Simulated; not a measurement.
# CsCl, PBE: a self-consistent calculation at fixed positions

Program: an electronic-structure code (development build), plane waves with its own PAW datasets. The cell is a known structure type with other elements put in, at an estimated volume. It was generated, and needn't be a real material.

## Input

Lengths are in Å, energies in eV and positions fractional. Keys for the starting density, mixing and convergence are left out.

```yaml
crystal:
  lattice:
    - [0.0, 3.253497, 3.253497]
    - [3.253497, 0.0, 3.253497]
    - [3.253497, 3.253497, 0.0]
  atoms:
    - { symbol: Cs, position: [0.0, 0.0, 0.0] }
    - { symbol: Cl, position: [0.5, 0.5, 0.5] }
kpoints:
  mp_grid: { grid: [5, 5, 5], shift: [0.0, 0.0, 0.0] }
magnetization:
  spin_polarized: false
scf:
  occupations: { method: fermi_dirac, width: 0.0143 }
  lower_state_search: "off"
hamiltonian:
  pseudopotentials: { kind: paw }
  xc: pbe
basis:
  ecutwfc: 420
```

## Result

- Free energy: -6753.9488 eV per cell, -3376.9744 eV per atom (its zero depends on the PAW datasets)
- Energy extrapolated to zero smearing: -6753.9488 eV per cell
- Valence electrons: 16
- k-points at the start of the run: 10
- Spin: not polarised

Electrons near each atom are the smooth valence density's integral over a sphere (radii in Å: Cs 1.40, Cl 1.28). The spheres may overlap, only waves up to 11 Å⁻¹ are summed, and the values aren't ionic charges.

| Atom | Electrons |
|---|---|
| Cs 1 | 6.73 |
| Cl 2 | 6.27 |

Long-wave Fourier components of the smooth valence density, as its integral over the cell times exp(-iG·r), in electrons:

| h k l | d, Å | Re | Im |
|---|---|---|---|
| 0 0 1 | 3.757 | -0.29 | 0.00 |
| 0 1 0 | 3.757 | -0.29 | 0.00 |
| 1 0 0 | 3.757 | -0.29 | 0.00 |
| 1 1 1 | 3.757 | -0.29 | 0.00 |
| 0 1 1 | 3.253 | 7.53 | 0.00 |
| 1 0 1 | 3.253 | 7.53 | 0.00 |
| 1 1 0 | 3.253 | 7.53 | 0.00 |
| 1 2 1 | 2.301 | 3.46 | 0.00 |
| 2 1 1 | 2.301 | 3.46 | 0.00 |
| 0 1 -1 | 2.301 | 3.46 | 0.00 |
| 1 0 -1 | 2.301 | 3.46 | 0.00 |
| 1 1 2 | 2.301 | 3.46 | 0.00 |
| 1 -1 0 | 2.301 | 3.46 | 0.00 |
| 0 1 2 | 1.962 | -0.73 | 0.00 |

This state isn't known to be the ground state.
